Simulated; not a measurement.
# Ga4La2, PBE: a self-consistent calculation at fixed positions

Program: an electronic-structure code (development build), plane waves with its own PAW datasets. The cell is a known structure type with other elements put in, then strained and with its atoms displaced. It was generated, and needn't be a real material.

## Input

Lengths are in Å, energies in eV and positions fractional. Keys for the starting density, mixing and convergence are left out.

```yaml
crystal:
  lattice:
    - [0.043815, 4.383225, -0.034193]
    - [4.469999, 0.043815, -0.024104]
    - [2.295616, 2.268431, -7.345269]
  atoms:
    - { symbol: Ga, position: [0.429011, 0.442018, 0.184416] }
    - { symbol: Ga, position: [0.184738, 0.670256, 0.673741] }
    - { symbol: Ga, position: [0.277005, 0.896804, 0.317608] }
    - { symbol: Ga, position: [0.576093, 0.598342, 0.809347] }
    - { symbol: La, position: [0.965294, 0.993554, 0.989349] }
    - { symbol: La, position: [0.70418, 0.253817, 0.497043] }
kpoints:
  mp_grid: { grid: [4, 4, 3], shift: [0.0, 0.5, 0.5] }
magnetization:
  spin_polarized: false
scf:
  occupations: { method: fermi_dirac }
  lower_state_search: "off"
hamiltonian:
  pseudopotentials: { kind: paw }
  xc: pbe
basis:
  ecutwfc: 420
```

## Result

- Free energy: -27635.7031 eV per cell, -4605.9505 eV per atom (its zero depends on the PAW datasets)
- Energy extrapolated to zero smearing: -27635.6311 eV per cell
- Valence electrons: 74
- k-points at the start of the run: 24
- Spin: not polarised

Electrons near each atom are the smooth valence density's integral over a sphere (radii in Å: Ga 1.40, La 1.40). The spheres may overlap, only waves up to 11 Å⁻¹ are summed, and the values aren't ionic charges.

| Atom | Electrons |
|---|---|
| Ga 1 | 12.17 |
| Ga 2 | 12.27 |
| Ga 3 | 12.16 |
| Ga 4 | 12.21 |
| La 5 | 8.16 |
| La 6 | 8.24 |

Long-wave Fourier components of the smooth valence density, as its integral over the cell times exp(-iG·r), in electrons:

| h k l | d, Å | Re | Im |
|---|---|---|---|
| 0 0 1 | 7.315 | -1.34 | 0.34 |
| 0 1 1 | 4.287 | -13.6 | -10.4 |
| 0 1 0 | 4.262 | -9.06 | 12.1 |
| 1 0 1 | 4.215 | -10.1 | 9.89 |
| 1 0 0 | 4.181 | -12.2 | -12.5 |
| 0 0 2 | 3.658 | -16.1 | -0.32 |
| 0 1 2 | 3.312 | 10.3 | -3.40 |
| 1 0 2 | 3.284 | 7.65 | 12.9 |
| 0 1 -1 | 3.278 | 7.73 | 8.91 |
| 1 0 -1 | 3.235 | 6.54 | -0.57 |
| 1 1 1 | 3.160 | -0.52 | -0.94 |
| 1 -1 0 | 3.099 | 2.57 | -4.02 |
| 1 1 2 | 2.921 | 15.9 | 2.03 |
| 1 1 0 | 2.882 | 26.8 | -0.46 |

This state isn't known to be the ground state.
